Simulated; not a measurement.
# Ga2La, BLYP: a self-consistent calculation at fixed positions

Program: an electronic-structure code (development build), plane waves with its own PAW datasets. The cell is a known structure type with other elements put in, then strained and with its atoms displaced. It was generated, and needn't be a real material.

## Input

Lengths are in Å, energies in eV and positions fractional. Keys for the starting density, mixing and convergence are left out.

```yaml
crystal:
  lattice:
    - [2.182073, 3.970706, -0.007917]
    - [-2.161973, 3.959102, 0.136902]
    - [-0.140896, 0.072453, 4.219042]
  atoms:
    - { symbol: Ga, position: [0.269826, 0.378311, 0.483016] }
    - { symbol: Ga, position: [0.646213, 0.676816, 0.535732] }
    - { symbol: La, position: [0.036606, 0.974853, 0.041974] }
kpoints:
  mp_grid: { grid: [5, 5, 4], shift: [0.0, 0.5, 0.5] }
magnetization:
  spin_polarized: false
scf:
  occupations: { method: fermi_dirac, width: 0.0334 }
  lower_state_search: "off"
hamiltonian:
  pseudopotentials: { kind: paw }
  xc: blyp
basis:
  ecutwfc: 420
```

## Result

- Free energy: -13856.0877 eV per cell, -4618.6959 eV per atom (its zero depends on the PAW datasets)
- Energy extrapolated to zero smearing: -13856.0849 eV per cell
- Valence electrons: 37
- k-points at the start of the run: 50
- Spin: not polarised

Electrons near each atom are the smooth valence density's integral over a sphere (radii in Å: Ga 1.40, La 1.40). The spheres may overlap, only waves up to 11 Å⁻¹ are summed, and the values aren't ionic charges.

| Atom | Electrons |
|---|---|
| Ga 1 | 12.17 |
| Ga 2 | 12.14 |
| La 3 | 8.21 |

Long-wave Fourier components of the smooth valence density, as its integral over the cell times exp(-iG·r), in electrons:

| h k l | d, Å | Re | Im |
|---|---|---|---|
| 0 0 1 | 4.210 | -14.8 | -0.44 |
| 1 1 0 | 3.963 | -5.02 | -1.42 |
| 1 0 0 | 3.816 | -2.05 | -3.35 |
| 0 1 0 | 3.793 | -6.47 | 3.00 |
| 1 1 1 | 2.936 | 15.4 | -0.88 |
| 0 1 1 | 2.929 | 11.7 | -2.27 |
| 1 0 -1 | 2.889 | 12.7 | 3.13 |
| 1 1 -1 | 2.838 | 9.99 | 1.67 |
| 1 0 1 | 2.769 | 6.75 | -0.81 |
| 0 1 -1 | 2.719 | 15.2 | -0.11 |
| 2 1 0 | 2.263 | 16.1 | 4.55 |
| 1 2 0 | 2.249 | 17.1 | -1.08 |
| 1 -1 0 | 2.168 | 14.6 | 5.30 |
| 0 0 2 | 2.105 | 14.9 | -2.44 |

This state isn't known to be the ground state.
